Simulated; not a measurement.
# In2C2I2, revPBE0: a self-consistent calculation at fixed positions

Program: an electronic-structure code (development build), plane waves with its own PAW datasets. The cell is a known structure type with other elements put in, then strained and with its atoms displaced. It was generated, and needn't be a real material.

## Input

Lengths are in Å, energies in eV and positions fractional. Keys for the starting density, mixing and convergence are left out.

```yaml
crystal:
  lattice:
    - [-0.013486, 3.806667, -0.026209]
    - [3.58599, -1.915846, 0.019228]
    - [0.522369, 0.068603, -10.054922]
  atoms:
    - { symbol: In, position: [0.1505, 0.271147, 0.881368] }
    - { symbol: In, position: [0.902616, 0.709015, 0.12474] }
    - { symbol: C, position: [0.421204, 0.811181, 0.962845] }
    - { symbol: C, position: [0.547363, 0.144651, 0.029118] }
    - { symbol: I, position: [0.192439, 0.327942, 0.318306] }
    - { symbol: I, position: [0.838708, 0.673566, 0.675098] }
kpoints:
  mp_grid: { grid: [4, 4, 1], shift: [0, 0, 0] }
magnetization:
  spin_polarized: false
scf:
  occupations: { method: fermi_dirac, width: 0.0268 }
hamiltonian:
  pseudopotentials: { kind: paw }
  xc: revpbe0
basis:
  ecutwfc: 420
```

## Result

The hybrid ran on the mesh above. Its free energy and density were then corrected to a 5×5×2 mesh, by adding the change that a revPBE run showed between the two meshes.

- Free energy: -26752.4375 eV per cell, -4458.7396 eV per atom (its zero depends on the PAW datasets)
- Valence electrons: 68
- k-points at the start of the run: 10
- Spin: not polarised

Electrons near each atom are the smooth valence density's integral over a sphere (radii in Å: In 1.40, C 1.06, I 1.40). The spheres may overlap, only waves up to 11 Å⁻¹ are summed, and the values aren't ionic charges.

| Atom | Electrons |
|---|---|
| In 1 | 11.50 |
| In 2 | 11.47 |
| C 3 | 4.02 |
| C 4 | 4.01 |
| I 5 | 15.12 |
| I 6 | 15.10 |

Long-wave Fourier components of the smooth valence density, as its integral over the cell times exp(-iG·r), in electrons:

| h k l | d, Å | Re | Im |
|---|---|---|---|
| 0 0 1 | 10.055 | 11.0 | -0.44 |
| 0 0 2 | 5.027 | -10.3 | -0.48 |
| 0 1 0 | 3.575 | -11.5 | 0.24 |
| 0 1 1 | 3.423 | -2.89 | 0.43 |
| 1 -1 0 | 3.371 | 17.7 | -3.13 |
| 0 0 3 | 3.352 | 15.0 | 2.27 |
| 1 0 0 | 3.349 | 16.5 | -3.34 |
| 0 1 -1 | 3.316 | 12.1 | -1.26 |
| 1 0 1 | 3.212 | -9.72 | -1.80 |
| 1 -1 -1 | 3.207 | -8.83 | -0.66 |
| 1 -1 1 | 3.185 | 2.94 | -0.02 |
| 1 0 -1 | 3.144 | 8.52 | -1.95 |
| 0 1 2 | 2.985 | 34.7 | 1.14 |
| 0 1 -2 | 2.847 | -18.3 | -0.76 |

This state isn't known to be the ground state.
